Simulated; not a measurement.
# Cl8B8, a composed functional: a self-consistent calculation at fixed positions

Program: an electronic-structure code (development build), plane waves with its own PAW datasets. The cell is disordered. It was generated, and needn't be a real material.

## Input

Lengths are in Å, energies in eV and positions fractional. Keys for the starting density, mixing and convergence are left out.

```yaml
crystal:
  lattice:
    - [6.846563, 0.632994, -0.103528]
    - [0.251561, 7.084421, -0.146589]
    - [-0.279223, 0.558574, 8.052068]
  atoms:
    - { symbol: Cl, position: [0.87279, 0.157949, 0.203537] }
    - { symbol: Cl, position: [0.245705, 0.012124, 0.419635] }
    - { symbol: Cl, position: [0.132961, 0.557374, 0.802202] }
    - { symbol: Cl, position: [0.735027, 0.55064, 0.617293] }
    - { symbol: Cl, position: [0.560598, 0.428756, 0.993922] }
    - { symbol: Cl, position: [0.53724, 0.698483, 0.281462] }
    - { symbol: Cl, position: [0.141901, 0.81913, 0.090488] }
    - { symbol: Cl, position: [0.117957, 0.611284, 0.427725] }
    - { symbol: B, position: [0.98488, 0.195275, 0.722899] }
    - { symbol: B, position: [0.181569, 0.390152, 0.13628] }
    - { symbol: B, position: [0.703626, 0.967048, 0.624429] }
    - { symbol: B, position: [0.770583, 0.753628, 0.92399] }
    - { symbol: B, position: [0.508362, 0.2946, 0.346505] }
    - { symbol: B, position: [0.437469, 0.283656, 0.679218] }
    - { symbol: B, position: [0.306883, 0.91391, 0.774733] }
    - { symbol: B, position: [0.503611, 0.031188, 0.051423] }
kpoints:
  mp_grid: { grid: [3, 3, 3], shift: [0.0, 0.0, 0.5] }
magnetization:
  spin_polarized: false
scf:
  occupations: { method: fermi_dirac, width: 0.0301 }
  lower_state_search: "off"
hamiltonian:
  pseudopotentials: { kind: paw }
  xc: { exchange: r2scan, correlation: pbesol }
basis:
  ecutwfc: 500
```

## Result

- Free energy: -9914.5399 eV per cell, -619.6587 eV per atom (its zero depends on the PAW datasets)
- Energy extrapolated to zero smearing: -9914.5262 eV per cell
- Valence electrons: 80
- k-points at the start of the run: 14
- Spin: not polarised

Electrons near each atom are the smooth valence density's integral over a sphere (radii in Å: Cl 1.28, B 1.15). The spheres may overlap, only waves up to 11 Å⁻¹ are summed, and the values aren't ionic charges.

| Atom | Electrons |
|---|---|
| Cl 1 | 6.05 |
| Cl 2 | 6.02 |
| Cl 3 | 6.04 |
| Cl 4 | 6.03 |
| Cl 5 | 6.06 |
| Cl 6 | 6.04 |
| Cl 7 | 6.03 |
| Cl 8 | 6.03 |
| B 9 | 1.74 |
| B 10 | 1.73 |
| B 11 | 1.75 |
| B 12 | 1.73 |
| B 13 | 1.75 |
| B 14 | 1.75 |
| B 15 | 1.77 |
| B 16 | 1.75 |

Long-wave Fourier components of the smooth valence density, as its integral over the cell times exp(-iG·r), in electrons:

| h k l | d, Å | Re | Im |
|---|---|---|---|
| 0 0 1 | 8.057 | 0.19 | -5.94 |
| 0 1 0 | 7.022 | -7.31 | 6.60 |
| 1 0 0 | 6.812 | -0.07 | -5.69 |
| 0 1 1 | 5.439 | 0.23 | -9.00 |
| 1 0 -1 | 5.334 | 1.06 | -0.27 |
| 1 1 0 | 5.242 | 7.56 | -1.80 |
| 0 1 -1 | 5.160 | -1.02 | 6.13 |
| 1 0 1 | 5.079 | -4.09 | 3.02 |
| 1 -1 0 | 4.600 | -3.60 | -6.00 |
| 1 1 1 | 4.397 | 3.83 | -3.63 |
| 1 1 -1 | 4.391 | 12.0 | 14.7 |
| 1 -1 -1 | 4.118 | -3.33 | 2.62 |
| 0 0 2 | 4.029 | -2.02 | -1.22 |
| 1 -1 1 | 3.882 | 5.52 | 1.21 |

This state isn't known to be the ground state.
